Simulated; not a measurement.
# Cl8Ni4, r2SCAN +U: a self-consistent calculation at fixed positions

Program: an electronic-structure code (development build), plane waves with its own PAW datasets. The cell is a known structure type with other elements put in, at an estimated volume. It was generated, and needn't be a real material.

## Input

Lengths are in Å, energies in eV and positions fractional. Keys for the starting density, mixing and convergence are left out.

```yaml
crystal:
  lattice:
    - [7.31631096, 0.0, 0.0]
    - [0.0, 8.64381808, 0.0]
    - [0.0, 0.0, 4.15902143]
  atoms:
    - { symbol: Cl, position: [0.022, 0.845, 0.25] }
    - { symbol: Cl, position: [0.978, 0.155, 0.75] }
    - { symbol: Cl, position: [0.522, 0.655, 0.25] }
    - { symbol: Cl, position: [0.478, 0.345, 0.75] }
    - { symbol: Cl, position: [0.644, 0.075, 0.25] }
    - { symbol: Cl, position: [0.356, 0.925, 0.75] }
    - { symbol: Cl, position: [0.144, 0.425, 0.25] }
    - { symbol: Cl, position: [0.856, 0.575, 0.75] }
    - { symbol: Ni, position: [0.231, 0.074, 0.25] }
    - { symbol: Ni, position: [0.769, 0.926, 0.75] }
    - { symbol: Ni, position: [0.731, 0.426, 0.25] }
    - { symbol: Ni, position: [0.269, 0.574, 0.75] }
kpoints:
  mp_grid: { grid: [3, 2, 4], shift: [0.0, 0.0, 0.0] }
magnetization:
  spin_polarized: false
scf:
  occupations: { method: cold, width: 0.0328 }
  lower_state_search: "off"
hamiltonian:
  pseudopotentials: { kind: paw }
  xc: r2scan
  hubbard:
    projectors: all-electron-ortho-atomic
    sites: [{ species: Ni, l: d, u_eff: 1.32 }]
basis:
  ecutwfc: 500
```

## Result

- Free energy: -32046.4294 eV per cell, -2670.5358 eV per atom (its zero depends on the PAW datasets)
- Energy extrapolated to zero smearing: -32046.4293 eV per cell
- Valence electrons: 128
- k-points at the start of the run: 12
- Spin: not polarised

Electrons near each atom are the smooth valence density's integral over a sphere (radii in Å: Cl 1.28, Ni 1.38). The spheres may overlap, only waves up to 11 Å⁻¹ are summed, and the values aren't ionic charges.

| Atom | Electrons |
|---|---|
| Cl 1 | 6.10 |
| Cl 2 | 6.10 |
| Cl 3 | 6.10 |
| Cl 4 | 6.10 |
| Cl 5 | 6.11 |
| Cl 6 | 6.11 |
| Cl 7 | 6.11 |
| Cl 8 | 6.11 |
| Ni 9 | 16.78 |
| Ni 10 | 16.78 |
| Ni 11 | 16.78 |
| Ni 12 | 16.78 |

Eigenvalues of the Hubbard occupation matrices (for one spin):

- Ni 9 3d: 0.64 0.71 0.99 0.99 0.99
- Ni 10 3d: 0.64 0.71 0.99 0.99 0.99
- Ni 11 3d: 0.64 0.71 0.99 0.99 0.99
- Ni 12 3d: 0.64 0.71 0.99 0.99 0.99

Long-wave Fourier components of the smooth valence density, as its integral over the cell times exp(-iG·r), in electrons:

| h k l | d, Å | Re | Im |
|---|---|---|---|
| 1 1 0 | 5.584 | 7.12 | 0.00 |
| 1 -1 0 | 5.584 | 7.12 | 0.00 |
| 0 2 0 | 4.322 | 41.3 | 0.00 |
| 0 1 1 | 3.748 | -19.6 | 0.00 |
| 0 1 -1 | 3.748 | 19.6 | 0.00 |
| 1 2 0 | 3.721 | -32.9 | 0.00 |
| 1 -2 0 | 3.721 | 32.9 | 0.00 |
| 2 0 0 | 3.658 | -43.8 | 0.00 |
| 2 1 0 | 3.369 | -9.42 | 0.00 |
| 2 -1 0 | 3.369 | 9.42 | 0.00 |
| 1 1 1 | 3.336 | -40.0 | 0.00 |
| 1 1 -1 | 3.336 | 40.0 | 0.00 |
| 1 -1 1 | 3.336 | -40.0 | 0.00 |
| 1 -1 -1 | 3.336 | 40.0 | 0.00 |

This state isn't known to be the ground state.
